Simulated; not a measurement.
# Tl2Pb2, PBE: a self-consistent calculation at fixed positions

Program: an electronic-structure code (development build), plane waves with its own PAW datasets. The cell is a known structure type with other elements put in, then strained and with its atoms displaced. It was generated, and needn't be a real material.

## Input

Lengths are in Å, energies in eV and positions fractional. Keys for the starting density, mixing and convergence are left out.

```yaml
crystal:
  lattice:
    - [4.348491, 0.025132, -0.030407]
    - [2.13872, -6.05921, 0.00842]
    - [0.034864, 0.019162, -5.002983]
  atoms:
    - { symbol: Tl, position: [0.291014, 0.247981, 0.738871] }
    - { symbol: Tl, position: [0.577087, 0.747762, 0.241234] }
    - { symbol: Pb, position: [0.15047, 0.739348, 0.776311] }
    - { symbol: Pb, position: [0.861301, 0.270187, 0.283589] }
kpoints:
  mp_grid: { grid: [5, 3, 4], shift: [0.5, 0.5, 0.0] }
magnetization:
  spin_polarized: false
scf:
  occupations: { method: fermi_dirac }
  lower_state_search: "off"
hamiltonian:
  pseudopotentials: { kind: paw }
  xc: pbe
basis:
  ecutwfc: 420
```

## Result

- Free energy: -46700.0437 eV per cell, -11675.0109 eV per atom (its zero depends on the PAW datasets)
- Energy extrapolated to zero smearing: -46699.9979 eV per cell
- Valence electrons: 54
- k-points at the start of the run: 31
- Spin: not polarised

Electrons near each atom are the smooth valence density's integral over a sphere (radii in Å: Tl 1.40, Pb 1.40). The spheres may overlap, only waves up to 11 Å⁻¹ are summed, and the values aren't ionic charges.

| Atom | Electrons |
|---|---|
| Tl 1 | 11.28 |
| Tl 2 | 11.28 |
| Pb 3 | 11.95 |
| Pb 4 | 11.97 |

Long-wave Fourier components of the smooth valence density, as its integral over the cell times exp(-iG·r), in electrons:

| h k l | d, Å | Re | Im |
|---|---|---|---|
| 0 1 0 | 6.071 | -2.25 | 0.07 |
| 0 0 1 | 5.003 | -0.63 | 0.08 |
| 1 0 0 | 4.109 | 1.62 | -4.97 |
| 1 1 0 | 4.079 | 1.17 | -6.75 |
| 0 1 -1 | 3.875 | 1.01 | 3.76 |
| 0 1 1 | 3.846 | -0.75 | 5.26 |
| 1 0 1 | 3.200 | 22.2 | 2.58 |
| 1 1 1 | 3.177 | -18.7 | -1.45 |
| 1 0 -1 | 3.151 | -23.0 | -5.77 |
| 1 1 -1 | 3.145 | 18.9 | 4.52 |
| 0 2 0 | 3.036 | -28.7 | 0.51 |
| 1 -1 0 | 2.980 | -2.61 | 4.25 |
| 1 2 0 | 2.946 | -3.35 | 4.66 |
| 0 2 -1 | 2.604 | -2.00 | -0.27 |

This state isn't known to be the ground state.
